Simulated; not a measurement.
# BrP3Zn4, BLYP: a self-consistent calculation at fixed positions

Program: an electronic-structure code (development build), plane waves with its own PAW datasets. The cell is a known structure type with other elements put in, then strained and with its atoms displaced. It was generated, and needn't be a real material.

## Input

Lengths are in Å, energies in eV and positions fractional. Keys for the starting density, mixing and convergence are left out.

```yaml
crystal:
  lattice:
    - [3.849949, 0.006279, -0.010941]
    - [0.006279, 3.829523, 0.004998]
    - [-0.027672, 0.012642, 9.751588]
  atoms:
    - { symbol: Br, position: [0.037007, 0.006745, 0.490097] }
    - { symbol: P, position: [0.451466, 0.449203, 0.278124] }
    - { symbol: P, position: [0.520569, 0.502185, 0.759638] }
    - { symbol: P, position: [0.07441, 0.989593, 0.010877] }
    - { symbol: Zn, position: [0.000621, 0.471688, 0.126515] }
    - { symbol: Zn, position: [0.463083, 0.942625, 0.143033] }
    - { symbol: Zn, position: [0.949752, 0.47553, 0.847679] }
    - { symbol: Zn, position: [0.44739, 0.960671, 0.86667] }
kpoints:
  mp_grid: { grid: [5, 5, 2], shift: [0.5, 0.0, 0.0] }
magnetization:
  spin_polarized: false
scf:
  occupations: { method: fermi_dirac }
  lower_state_search: "off"
hamiltonian:
  pseudopotentials: { kind: paw }
  xc: blyp
basis:
  ecutwfc: 420
```

## Result

- Free energy: -18381.8890 eV per cell, -2297.7361 eV per atom (its zero depends on the PAW datasets)
- Energy extrapolated to zero smearing: -18381.8258 eV per cell
- Valence electrons: 70
- k-points at the start of the run: 26
- Spin: not polarised

Electrons near each atom are the smooth valence density's integral over a sphere (radii in Å: Br 1.40, P 1.39, Zn 1.40). The spheres may overlap, only waves up to 11 Å⁻¹ are summed, and the values aren't ionic charges.

| Atom | Electrons |
|---|---|
| Br 1 | 5.89 |
| P 2 | 4.47 |
| P 3 | 5.38 |
| P 4 | 5.65 |
| Zn 5 | 11.94 |
| Zn 6 | 12.08 |
| Zn 7 | 12.13 |
| Zn 8 | 12.25 |

Long-wave Fourier components of the smooth valence density, as its integral over the cell times exp(-iG·r), in electrons:

| h k l | d, Å | Re | Im |
|---|---|---|---|
| 0 0 1 | 9.751 | 26.9 | 0.09 |
| 0 0 2 | 4.876 | -5.12 | 1.31 |
| 1 0 0 | 3.850 | 1.41 | -4.98 |
| 0 1 0 | 3.829 | 0.87 | 1.74 |
| 1 0 -1 | 3.588 | 1.82 | -2.35 |
| 1 0 1 | 3.574 | -4.14 | -1.37 |
| 0 1 1 | 3.568 | -1.23 | 0.31 |
| 0 1 -1 | 3.561 | -1.38 | 3.72 |
| 0 0 3 | 3.251 | -30.5 | -3.56 |
| 1 0 -2 | 3.030 | 9.43 | 0.08 |
| 0 1 2 | 3.015 | 9.29 | 0.29 |
| 1 0 2 | 3.013 | 6.03 | -2.96 |
| 0 1 -2 | 3.008 | 7.80 | -0.12 |
| 1 1 0 | 2.720 | -22.0 | -14.5 |

This state isn't known to be the ground state.
